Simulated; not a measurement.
# Cr24Os8, PBEsol: a self-consistent calculation at fixed positions

Program: an electronic-structure code (development build), plane waves with its own PAW datasets. The cell is strained, with displaced atoms. It was generated, and needn't be a real material.

## Input

Lengths are in Å, energies in eV and positions fractional. Keys for the starting density, mixing and convergence are left out.

```yaml
crystal:
  lattice:
    - [4.348521, 0.148383, -4.646314]
    - [0.119232, 9.513409, -0.177535]
    - [4.463306, -0.029152, 4.761099]
  atoms:
    - { symbol: Cr, position: [0.371976, 0.991932, 0.860446] }
    - { symbol: Cr, position: [0.37836, 0.501077, 0.873877] }
    - { symbol: Cr, position: [0.882481, 0.000722, 0.372035] }
    - { symbol: Cr, position: [0.874404, 0.498859, 0.37655] }
    - { symbol: Cr, position: [0.241675, 0.375126, 0.242944] }
    - { symbol: Cr, position: [0.260545, 0.876188, 0.255596] }
    - { symbol: Cr, position: [0.751562, 0.369565, 0.747826] }
    - { symbol: Cr, position: [0.757831, 0.880422, 0.745163] }
    - { symbol: Cr, position: [0.121618, 0.99879, 0.626654] }
    - { symbol: Cr, position: [0.122326, 0.501856, 0.623217] }
    - { symbol: Cr, position: [0.64066, 0.001504, 0.135241] }
    - { symbol: Cr, position: [0.62524, 0.502721, 0.127577] }
    - { symbol: Cr, position: [0.257751, 0.127464, 0.235166] }
    - { symbol: Cr, position: [0.249981, 0.622959, 0.236521] }
    - { symbol: Cr, position: [0.750453, 0.126235, 0.751757] }
    - { symbol: Cr, position: [0.74182, 0.621216, 0.746362] }
    - { symbol: Cr, position: [0.11775, 0.250622, 0.871543] }
    - { symbol: Cr, position: [0.12567, 0.747325, 0.881608] }
    - { symbol: Cr, position: [0.628771, 0.245223, 0.375207] }
    - { symbol: Cr, position: [0.623477, 0.757886, 0.36663] }
    - { symbol: Cr, position: [0.363537, 0.249619, 0.630273] }
    - { symbol: Cr, position: [0.387877, 0.742821, 0.636972] }
    - { symbol: Cr, position: [0.879437, 0.25054, 0.120762] }
    - { symbol: Cr, position: [0.869376, 0.743124, 0.129285] }
    - { symbol: Os, position: [0.994779, 0.992001, 0.993698] }
    - { symbol: Os, position: [0.997182, 0.501821, 0.009673] }
    - { symbol: Os, position: [0.496479, 0.999516, 0.503414] }
    - { symbol: Os, position: [0.489339, 0.502271, 0.500415] }
    - { symbol: Os, position: [0.994735, 0.25021, 0.49885] }
    - { symbol: Os, position: [0.000746, 0.747322, 0.494262] }
    - { symbol: Os, position: [0.501748, 0.251256, 0.007423] }
    - { symbol: Os, position: [0.494702, 0.746236, 0.997326] }
kpoints:
  mp_grid: { grid: [3, 2, 3], shift: [0.0, 0.5, 0.5] }
magnetization:
  spin_polarized: false
scf:
  occupations: { method: fermi_dirac }
  lower_state_search: "off"
hamiltonian:
  pseudopotentials: { kind: paw }
  xc: pbesol
basis:
  ecutwfc: 420
```

## Result

- Free energy: -170386.3972 eV per cell, -5324.5749 eV per atom (its zero depends on the PAW datasets)
- Energy extrapolated to zero smearing: -170385.7768 eV per cell
- Valence electrons: 464
- k-points at the start of the run: 9
- Spin: not polarised

Electrons near each atom are the smooth valence density's integral over a sphere (radii in Å: Cr 1.40, Os 1.40). The spheres may overlap, only waves up to 11 Å⁻¹ are summed, and the values aren't ionic charges.

| Atom | Electrons |
|---|---|
| Cr 1 | 14.05 |
| Cr 2 | 14.11 |
| Cr 3 | 14.21 |
| Cr 4 | 14.15 |
| Cr 5 | 14.07 |
| Cr 6 | 13.98 |
| Cr 7 | 13.99 |
| Cr 8 | 14.04 |
| Cr 9 | 14.20 |
| Cr 10 | 14.10 |
| Cr 11 | 14.09 |
| Cr 12 | 14.14 |
| Cr 13 | 13.95 |
| Cr 14 | 14.10 |
| Cr 15 | 14.06 |
| Cr 16 | 13.96 |
| Cr 17 | 14.05 |
| Cr 18 | 14.04 |
| Cr 19 | 14.00 |
| Cr 20 | 14.06 |
| Cr 21 | 13.96 |
| Cr 22 | 14.07 |
| Cr 23 | 14.06 |
| Cr 24 | 14.11 |
| Os 25 | 15.29 |
| Os 26 | 15.33 |
| Os 27 | 15.29 |
| Os 28 | 15.24 |
| Os 29 | 15.30 |
| Os 30 | 15.21 |
| Os 31 | 15.24 |
| Os 32 | 15.36 |

Long-wave Fourier components of the smooth valence density, as its integral over the cell times exp(-iG·r), in electrons:

| h k l | d, Å | Re | Im |
|---|---|---|---|
| 0 1 0 | 9.506 | -1.04 | 0.84 |
| 0 0 1 | 6.512 | 1.67 | -0.51 |
| 1 0 0 | 6.346 | 1.39 | 1.08 |
| 1 1 0 | 5.391 | 1.60 | -1.01 |
| 0 1 -1 | 5.389 | -2.84 | -0.66 |
| 0 1 1 | 5.356 | -1.88 | 2.25 |
| 1 -1 0 | 5.171 | -0.86 | 5.29 |
| 0 2 0 | 4.753 | 0.50 | -1.66 |
| 1 0 -1 | 4.700 | -1.45 | -0.35 |
| 1 0 1 | 4.404 | 2.30 | -2.25 |
| 1 1 -1 | 4.278 | -0.31 | -3.84 |
| 1 -1 -1 | 4.151 | 1.75 | -1.64 |
| 1 1 1 | 4.037 | 5.93 | 5.34 |
| 1 -1 1 | 3.956 | 0.11 | 1.53 |

This state isn't known to be the ground state.
